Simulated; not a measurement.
# CrRb2F6, r2SCAN +U: a self-consistent calculation at fixed positions

Program: an electronic-structure code (development build), plane waves with its own PAW datasets. The cell is strained, with displaced atoms. It was generated, and needn't be a real material.

## Input

Lengths are in Å, energies in eV and positions fractional. Keys for the starting density, mixing and convergence are left out.

```yaml
crystal:
  lattice:
    - [-0.03079, 4.392798, 4.376859]
    - [4.412155, 0.017145, 4.328924]
    - [4.444823, 4.377531, -0.015523]
  atoms:
    - { symbol: Cr, position: [0.00114, 0.03631, 0.995179], spin: 3.0 }
    - { symbol: Rb, position: [0.249187, 0.25104, 0.248804] }
    - { symbol: Rb, position: [0.727481, 0.748382, 0.773175] }
    - { symbol: F, position: [0.77288, 0.166833, 0.227949] }
    - { symbol: F, position: [0.174971, 0.800146, 0.172184] }
    - { symbol: F, position: [0.179202, 0.782325, 0.823642] }
    - { symbol: F, position: [0.77985, 0.185217, 0.827876] }
    - { symbol: F, position: [0.229255, 0.175238, 0.807423] }
    - { symbol: F, position: [0.821706, 0.771813, 0.210681] }
kpoints:
  mp_grid: { grid: [4, 4, 4], shift: [0.0, 0.0, 0.0] }
magnetization:
  spin_polarized: true
scf:
  occupations: { method: tetrahedron }
hamiltonian:
  pseudopotentials: { kind: paw }
  xc: r2scan
  hubbard:
    projectors: all-electron-ortho-atomic
    sites: [{ species: Cr, l: d, u_eff: 3.92 }]
    double_counting: amf
basis:
  ecutwfc: 500
```

## Result

- Free energy: -14804.9763 eV per cell, -1644.9974 eV per atom (its zero depends on the PAW datasets)
- Valence electrons: 74
- k-points at the start of the run: 36
- Spin: collinear
- Total spin moment of the cell: about 2.0 μB

Electrons near each atom are the smooth valence density's integral over a sphere (radii in Å: Cr 1.40, Rb 1.40, F 0.96). The spheres may overlap, only waves up to 11 Å⁻¹ are summed, and the values aren't ionic charges. The spin moments are the program's own, from other spheres that don't overlap.

| Atom | Electrons | Spin moment, μB |
|---|---|---|
| Cr 1 | 17.45 | 1.24 |
| Rb 2 | 7.44 | 0.00 |
| Rb 3 | 7.44 | 0.00 |
| F 4 | 6.84 | 0.09 |
| F 5 | 6.93 | 0.05 |
| F 6 | 6.75 | 0.04 |
| F 7 | 6.79 | 0.04 |
| F 8 | 6.87 | 0.06 |
| F 9 | 6.75 | 0.02 |

Eigenvalues of the Hubbard occupation matrices (spin up; spin down):

- Cr 1 3d: 0.22 0.28 0.32 0.96 0.97; 0.18 0.19 0.24 0.31 0.33

Long-wave Fourier components of the smooth valence density, as the integral over the cell of the density times exp(-iG·r), in electrons:

| h k l | d, Å | Re | Im |
|---|---|---|---|
| 1 0 0 | 5.109 | 22.3 | 0.53 |
| 0 0 1 | 5.085 | 26.3 | -0.59 |
| 1 1 1 | 5.062 | 25.3 | -0.44 |
| 0 1 0 | 5.035 | 24.1 | -0.78 |
| 0 1 1 | 4.444 | 14.0 | 0.67 |
| 1 0 1 | 4.377 | 15.7 | -3.90 |
| 1 1 0 | 4.360 | 12.8 | 2.78 |
| 1 0 -1 | 3.135 | 10.7 | 0.56 |
| 1 1 2 | 3.119 | 13.8 | -4.47 |
| 1 -1 0 | 3.117 | 11.0 | -1.72 |
| 2 1 1 | 3.100 | 11.8 | 1.47 |
| 1 2 1 | 3.090 | 10.7 | -4.83 |
| 0 1 -1 | 3.078 | 11.9 | -0.60 |
| 1 -1 -1 | 2.683 | 5.78 | -0.10 |

This state isn't known to be the ground state.
